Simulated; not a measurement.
# GdPbPt, PBE: a self-consistent calculation at fixed positions

Program: an electronic-structure code (development build), plane waves with its own PAW datasets. The cell is a known structure type with other elements put in, then strained and with its atoms displaced. It was generated, and needn't be a real material.

## Input

Lengths are in Å, energies in eV and positions fractional. Keys for the starting density, mixing and convergence are left out.

```yaml
crystal:
  lattice:
    - [-0.022097, 3.358971, 3.337851]
    - [3.348299, -0.009102, 3.324856]
    - [3.328374, 3.326051, 0.010823]
  atoms:
    - { symbol: Gd, position: [0.461618, 0.594362, 0.534811] }
    - { symbol: Pb, position: [0.985233, 0.960434, 0.026729] }
    - { symbol: Pt, position: [0.274126, 0.252068, 0.240703] }
kpoints:
  mp_grid: { grid: [5, 5, 5], shift: [0.0, 0.0, 0.0] }
magnetization:
  spin_polarized: false
scf:
  occupations: { method: fermi_dirac }
  lower_state_search: "off"
hamiltonian:
  pseudopotentials: { kind: paw }
  xc: pbe
basis:
  ecutwfc: 420
```

## Result

- Free energy: -33755.8559 eV per cell, -11251.9520 eV per atom (its zero depends on the PAW datasets)
- Energy extrapolated to zero smearing: -33755.4466 eV per cell
- Valence electrons: 50
- k-points at the start of the run: 63
- Spin: not polarised

Electrons near each atom are the smooth valence density's integral over a sphere (radii in Å: Gd 1.40, Pb 1.40, Pt 1.40). The spheres may overlap, only waves up to 11 Å⁻¹ are summed, and the values aren't ionic charges.

| Atom | Electrons |
|---|---|
| Gd 1 | 16.08 |
| Pb 2 | 12.21 |
| Pt 3 | 17.15 |

Long-wave Fourier components of the smooth valence density, as its integral over the cell times exp(-iG·r), in electrons:

| h k l | d, Å | Re | Im |
|---|---|---|---|
| 1 0 0 | 3.884 | -5.01 | -15.3 |
| 0 1 0 | 3.864 | -1.54 | -3.85 |
| 1 1 1 | 3.850 | -0.05 | 21.5 |
| 0 0 1 | 3.833 | -2.33 | -11.9 |
| 0 1 1 | 3.349 | 4.24 | -8.21 |
| 1 0 1 | 3.347 | 7.89 | 0.75 |
| 1 1 0 | 3.326 | 6.78 | 0.77 |
| 1 -1 0 | 2.382 | 19.4 | 4.14 |
| 2 1 1 | 2.368 | 21.3 | -3.37 |
| 1 0 -1 | 2.361 | 20.8 | 3.36 |
| 1 2 1 | 2.359 | 16.4 | -6.30 |
| 1 1 2 | 2.353 | 19.5 | -6.23 |
| 0 1 -1 | 2.351 | 20.8 | -1.36 |
| 2 0 1 | 2.028 | -0.60 | 4.57 |

This state isn't known to be the ground state.
